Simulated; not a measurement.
# SrGaHSi, PBE: a self-consistent calculation at fixed positions

Program: an electronic-structure code (development build), plane waves with its own PAW datasets. The cell matches entry 4124020 of the Crystallography Open Database, at 1.036 times its volume per atom.

## Input

Lengths are in Å, energies in eV and positions fractional. Keys for the starting density, mixing and convergence are left out.

```yaml
crystal:
  lattice:
    - [2.119192, 3.670547, 0.0]
    - [-2.119192, 3.670547, 0.0]
    - [0.0, 0.0, 5.062562]
  atoms:
    - { symbol: Sr, position: [0.0, 0.0, 0.0] }
    - { symbol: Ga, position: [0.6667, 0.6666, 0.5494] }
    - { symbol: H, position: [0.6667, 0.6666, 0.9031] }
    - { symbol: Si, position: [0.3333, 0.3334, 0.4444] }
kpoints:
  mp_grid: { grid: [5, 5, 4], shift: [0.0, 0.0, 0.0] }
magnetization:
  spin_polarized: false
scf:
  occupations: { method: fermi_dirac }
  lower_state_search: "off"
hamiltonian:
  pseudopotentials: { kind: paw }
  xc: pbe
basis:
  ecutwfc: 420
```

## Result

- Free energy: -7980.5367 eV per cell, -1995.1342 eV per atom (its zero depends on the PAW datasets)
- Energy extrapolated to zero smearing: -7980.5352 eV per cell
- Valence electrons: 28
- k-points at the start of the run: 33
- Spin: not polarised

Electrons near each atom are the smooth valence density's integral over a sphere (radii in Å: Sr 1.40, Ga 1.40, H 0.66, Si 1.40). The spheres may overlap, only waves up to 11 Å⁻¹ are summed, and the values aren't ionic charges.

| Atom | Electrons |
|---|---|
| Sr 1 | 8.04 |
| Ga 2 | 12.21 |
| H 3 | 0.67 |
| Si 4 | 3.29 |

Long-wave Fourier components of the smooth valence density, as its integral over the cell times exp(-iG·r), in electrons:

| h k l | d, Å | Re | Im |
|---|---|---|---|
| 0 0 1 | 5.063 | -5.18 | 3.01 |
| 0 1 0 | 3.671 | -0.68 | 7.82 |
| 1 0 0 | 3.671 | -0.67 | 7.83 |
| 1 1 0 | 3.671 | -0.67 | -7.83 |
| 0 1 1 | 2.972 | 5.97 | -7.47 |
| 0 1 -1 | 2.972 | 12.1 | -4.69 |
| 1 0 1 | 2.972 | 5.97 | -7.47 |
| 1 0 -1 | 2.972 | 12.1 | -4.70 |
| 1 1 1 | 2.972 | 12.1 | 4.70 |
| 1 1 -1 | 2.972 | 5.97 | 7.47 |
| 0 0 2 | 2.531 | 11.0 | -3.87 |
| 1 -1 0 | 2.119 | 10.4 | 0.00 |
| 1 2 0 | 2.119 | 10.4 | 0.00 |
| 2 1 0 | 2.119 | 10.4 | 0.00 |

This state isn't known to be the ground state.
